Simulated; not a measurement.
# S2Cr2, PBE: a self-consistent calculation at fixed positions

Program: an electronic-structure code (development build), plane waves with its own PAW datasets. The cell is a known structure type with other elements put in, at an estimated volume. It was generated, and needn't be a real material.

## Input

Lengths are in Å, energies in eV and positions fractional. Keys for the starting density, mixing and convergence are left out.

```yaml
crystal:
  lattice:
    - [0.0, 2.673319, 2.673319]
    - [2.673319, 0.0, 2.673319]
    - [5.346638, 5.346638, 0.0]
  atoms:
    - { symbol: S, position: [0.0, 0.0, 0.0] }
    - { symbol: S, position: [0.0, 0.0, 0.5] }
    - { symbol: Cr, position: [0.25, 0.25, 0.125], spin: 3.0 }
    - { symbol: Cr, position: [0.25, 0.25, 0.625], spin: -3.0 }
kpoints:
  mp_grid: { grid: [6, 6, 3], shift: [0.0, 0.0, 0.0] }
magnetization:
  spin_polarized: true
scf:
  occupations: { method: fermi_dirac }
hamiltonian:
  pseudopotentials: { kind: paw }
  xc: pbe
basis:
  ecutwfc: 420
```

## Result

- Free energy: -8561.1424 eV per cell, -2140.2856 eV per atom (its zero depends on the PAW datasets)
- Energy extrapolated to zero smearing: -8561.0858 eV per cell
- Valence electrons: 40
- k-points at the start of the run: 56 (the crystal's symmetry wasn't imposed)
- Spin: collinear
- Total spin moment of the cell: about 0.0 μB

Electrons near each atom are the smooth valence density's integral over a sphere (radii in Å: S 1.32, Cr 1.40). The spheres may overlap, only waves up to 11 Å⁻¹ are summed, and the values aren't ionic charges. The spin moments are the program's own, from other spheres that don't overlap.

| Atom | Electrons | Spin moment, μB |
|---|---|---|
| S 1 | 5.61 | -0.05 |
| S 2 | 5.61 | 0.05 |
| Cr 3 | 13.41 | 2.80 |
| Cr 4 | 13.41 | -2.80 |

Long-wave Fourier components of the smooth valence density, as the integral over the cell of the density times exp(-iG·r), in electrons:

| h k l | d, Å | Re | Im |
|---|---|---|---|
| 0 0 2 | 3.087 | 5.53 | -19.0 |
| 0 1 0 | 3.087 | 5.55 | -19.1 |
| 1 0 0 | 3.087 | 5.55 | -19.1 |
| 1 1 2 | 3.087 | 5.55 | 19.1 |
| 0 1 2 | 2.673 | -13.1 | -0.03 |
| 1 0 2 | 2.673 | -13.1 | -0.03 |
| 1 1 0 | 2.673 | -13.1 | 0.03 |
| 1 0 -2 | 1.890 | 13.7 | 0.01 |
| 1 1 4 | 1.890 | 13.7 | -0.01 |
| 1 2 2 | 1.890 | 13.8 | 0.00 |
| 2 1 2 | 1.890 | 13.8 | 0.00 |
| 0 1 -2 | 1.890 | 13.7 | 0.01 |
| 1 -1 0 | 1.890 | 13.8 | 0.00 |
| 1 0 4 | 1.612 | 0.14 | 10.1 |

This state isn't known to be the ground state.
